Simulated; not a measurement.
# As2Cd6, HSE06: a self-consistent calculation at fixed positions

Program: an electronic-structure code (development build), plane waves with its own PAW datasets. The cell is a known structure type with other elements put in, at an estimated volume. It was generated, and needn't be a real material.

## Input

Lengths are in Å, energies in eV and positions fractional. Keys for the starting density, mixing and convergence are left out.

```yaml
crystal:
  lattice:
    - [5.183544, 0.0, 0.0]
    - [-2.591772, 4.489081, 0.0]
    - [0.0, 0.0, 9.163989]
  atoms:
    - { symbol: As, position: [0.3333, 0.6667, 0.25] }
    - { symbol: As, position: [0.6666, 0.3333, 0.75] }
    - { symbol: Cd, position: [0.0, 0.0, 0.25] }
    - { symbol: Cd, position: [0.0, 0.0, 0.75] }
    - { symbol: Cd, position: [0.3333, 0.6667, 0.583] }
    - { symbol: Cd, position: [0.6666, 0.3333, 0.083] }
    - { symbol: Cd, position: [0.3333, 0.6667, 0.917] }
    - { symbol: Cd, position: [0.6667, 0.3334, 0.417] }
kpoints:
  mp_grid: { grid: [3, 3, 1], shift: [0, 0, 0] }
magnetization:
  spin_polarized: false
scf:
  occupations: { method: fermi_dirac }
hamiltonian:
  pseudopotentials: { kind: paw }
  xc: hse06
basis:
  ecutwfc: 420
```

## Result

The hybrid ran on the mesh above. Its free energy and density were then corrected to a 4×4×2 mesh, by adding the change that a PBE run showed between the two meshes.

- Free energy: -59261.5912 eV per cell, -7407.6989 eV per atom (its zero depends on the PAW datasets)
- Valence electrons: 150
- k-points at the start of the run: 5
- Spin: not polarised

Electrons near each atom are the smooth valence density's integral over a sphere (radii in Å: As 1.40, Cd 1.40). The spheres may overlap, only waves up to 11 Å⁻¹ are summed, and the values aren't ionic charges.

| Atom | Electrons |
|---|---|
| As 1 | 13.70 |
| As 2 | 13.70 |
| Cd 3 | 18.57 |
| Cd 4 | 18.57 |
| Cd 5 | 18.59 |
| Cd 6 | 18.58 |
| Cd 7 | 18.58 |
| Cd 8 | 18.59 |

Long-wave Fourier components of the smooth valence density, as its integral over the cell times exp(-iG·r), in electrons:

| h k l | d, Å | Re | Im |
|---|---|---|---|
| 0 0 2 | 4.582 | -24.3 | 0.00 |
| 0 1 0 | 4.489 | -12.3 | 0.01 |
| 1 0 0 | 4.489 | -12.3 | -0.01 |
| 1 -1 0 | 4.489 | -12.3 | -0.01 |
| 0 1 1 | 4.031 | -6.83 | 0.00 |
| 0 1 -1 | 4.031 | 6.84 | -0.01 |
| 1 0 1 | 4.031 | 6.83 | -0.01 |
| 1 0 -1 | 4.031 | -6.84 | 0.00 |
| 1 -1 1 | 4.031 | -6.83 | 0.00 |
| 1 -1 -1 | 4.031 | 6.83 | 0.00 |
| 0 1 2 | 3.207 | -31.8 | 0.00 |
| 0 1 -2 | 3.207 | -31.8 | 0.01 |
| 1 0 2 | 3.207 | -31.8 | 0.01 |
| 1 0 -2 | 3.207 | -31.8 | -0.01 |

This state isn't known to be the ground state.
